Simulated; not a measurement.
# Se2CrNa, PBE0: a self-consistent calculation at fixed positions

Program: an electronic-structure code (development build), plane waves with its own PAW datasets. The cell is a crystal's, with a point defect. It was generated, and needn't be a real material.

## Input

Lengths are in Å, energies in eV and positions fractional. Keys for the starting density, mixing and convergence are left out.

```yaml
crystal:
  lattice:
    - [1.906888, 3.289136, -0.007958]
    - [-1.944782, 3.311015, 0.030512]
    - [-0.057444, -2.176331, 6.763585]
  atoms:
    - { symbol: Se, position: [0.520691, 0.493505, 0.47464] }
    - { symbol: Cr, position: [0.945781, 0.037876, 0.016832], spin: 3.0 }
    - { symbol: Se, position: [0.267425, 0.275721, 0.796347] }
    - { symbol: Na, position: [0.786512, 0.709948, 0.22053] }
kpoints:
  mp_grid: { grid: [3, 3, 2], shift: [0, 0, 0] }
magnetization:
  spin_polarized: true
scf:
  occupations: { method: fermi_dirac }
  lower_state_search: full
hamiltonian:
  pseudopotentials: { kind: paw }
  xc: pbe0
basis:
  ecutwfc: 420
```

## Result

The hybrid ran on the mesh above. Its free energy and density were then corrected to a 6×5×3 mesh, by adding the change that a PBE run showed between the two meshes.

- Free energy: -15803.3746 eV per cell, -3950.8436 eV per atom (its zero depends on the PAW datasets)
- Valence electrons: 55
- Spin: collinear
- Total spin moment of the cell: about 3.3 μB

Electrons near each atom are the smooth valence density's integral over a sphere (radii in Å: Se 1.40, Cr 1.40, Na 1.40). The spheres may overlap, only waves up to 11 Å⁻¹ are summed, and the values aren't ionic charges. The spin moments are the program's own, from other spheres that don't overlap.

| Atom | Electrons | Spin moment, μB |
|---|---|---|
| Se 1 | 14.80 | -0.69 |
| Cr 2 | 13.03 | 3.80 |
| Se 3 | 14.90 | -0.42 |
| Na 4 | 8.54 | 0.05 |

Long-wave Fourier components of the smooth valence density, as the integral over the cell of the density times exp(-iG·r), in electrons:

| h k l | d, Å | Re | Im |
|---|---|---|---|
| 0 0 1 | 6.770 | 3.80 | 2.28 |
| 0 0 2 | 3.385 | 4.83 | 5.72 |
| 0 1 0 | 3.309 | -5.41 | -7.54 |
| 1 0 0 | 3.260 | -1.71 | 0.12 |
| 1 1 -1 | 3.254 | -2.73 | 9.52 |
| 1 0 -1 | 3.160 | 2.26 | 1.65 |
| 0 1 -1 | 3.155 | 2.88 | -4.63 |
| 1 1 0 | 3.145 | 3.26 | 2.95 |
| 0 1 1 | 2.819 | 33.8 | -2.80 |
| 1 1 -2 | 2.758 | 33.5 | -0.33 |
| 1 0 1 | 2.755 | 34.6 | -1.88 |
| 1 0 -2 | 2.584 | -9.44 | 12.2 |
| 1 1 1 | 2.570 | -7.63 | -2.80 |
| 0 1 -2 | 2.555 | -5.50 | 5.05 |

This state isn't known to be the ground state. The atoms' spin moments are those before the correction to the finer mesh.
